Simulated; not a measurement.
# Ga2Ge4, HSE06: a self-consistent calculation at fixed positions

Program: an electronic-structure code (development build), plane waves with its own PAW datasets. The cell is a known structure type with other elements put in, at an estimated volume. It was generated, and needn't be a real material.

## Input

Lengths are in Å, energies in eV and positions fractional. Keys for the starting density, mixing and convergence are left out.

```yaml
crystal:
  lattice:
    - [5.259407, 0.0, 0.0]
    - [0.0, 6.05558, 0.0]
    - [0.0, 0.0, 2.950855]
  atoms:
    - { symbol: Ga, position: [0.0, 0.0, 0.0] }
    - { symbol: Ga, position: [0.5, 0.5, 0.5] }
    - { symbol: Ge, position: [0.1617, 0.3727, 0.0] }
    - { symbol: Ge, position: [0.8383, 0.6273, 0.0] }
    - { symbol: Ge, position: [0.6617, 0.1273, 0.5] }
    - { symbol: Ge, position: [0.3383, 0.8727, 0.5] }
kpoints:
  mp_grid: { grid: [2, 2, 4], shift: [0, 0, 0] }
magnetization:
  spin_polarized: false
scf:
  occupations: { method: fermi_dirac }
hamiltonian:
  pseudopotentials: { kind: paw }
  xc: hse06
basis:
  ecutwfc: 420
```

## Result

The hybrid ran on the mesh above. Its free energy and density were then corrected to a 4×3×6 mesh, by adding the change that a PBE run showed between the two meshes.

- Free energy: -24746.7576 eV per cell, -4124.4596 eV per atom (its zero depends on the PAW datasets)
- Valence electrons: 82
- k-points at the start of the run: 12
- Spin: not polarised

Electrons near each atom are the smooth valence density's integral over a sphere (radii in Å: Ga 1.40, Ge 1.40). The spheres may overlap, only waves up to 11 Å⁻¹ are summed, and the values aren't ionic charges.

| Atom | Electrons |
|---|---|
| Ga 1 | 12.71 |
| Ga 2 | 12.71 |
| Ge 3 | 13.25 |
| Ge 4 | 13.25 |
| Ge 5 | 13.25 |
| Ge 6 | 13.25 |

Long-wave Fourier components of the smooth valence density, as its integral over the cell times exp(-iG·r), in electrons:

| h k l | d, Å | Re | Im |
|---|---|---|---|
| 1 1 0 | 3.971 | 4.46 | 0.00 |
| 1 -1 0 | 3.971 | 4.46 | 0.00 |
| 0 2 0 | 3.028 | 17.2 | 0.00 |
| 0 1 1 | 2.653 | -8.11 | 0.00 |
| 0 1 -1 | 2.653 | -8.11 | 0.00 |
| 2 0 0 | 2.630 | 0.97 | 0.00 |
| 1 2 0 | 2.624 | 30.2 | 0.00 |
| 1 -2 0 | 2.624 | -30.2 | 0.00 |
| 1 0 1 | 2.574 | 35.2 | 0.00 |
| 1 0 -1 | 2.574 | 35.2 | 0.00 |
| 2 1 0 | 2.412 | -21.6 | 0.00 |
| 2 -1 0 | 2.412 | 21.6 | 0.00 |
| 1 1 1 | 2.369 | -20.3 | 0.00 |
| 1 1 -1 | 2.369 | -20.3 | 0.00 |

This state isn't known to be the ground state.
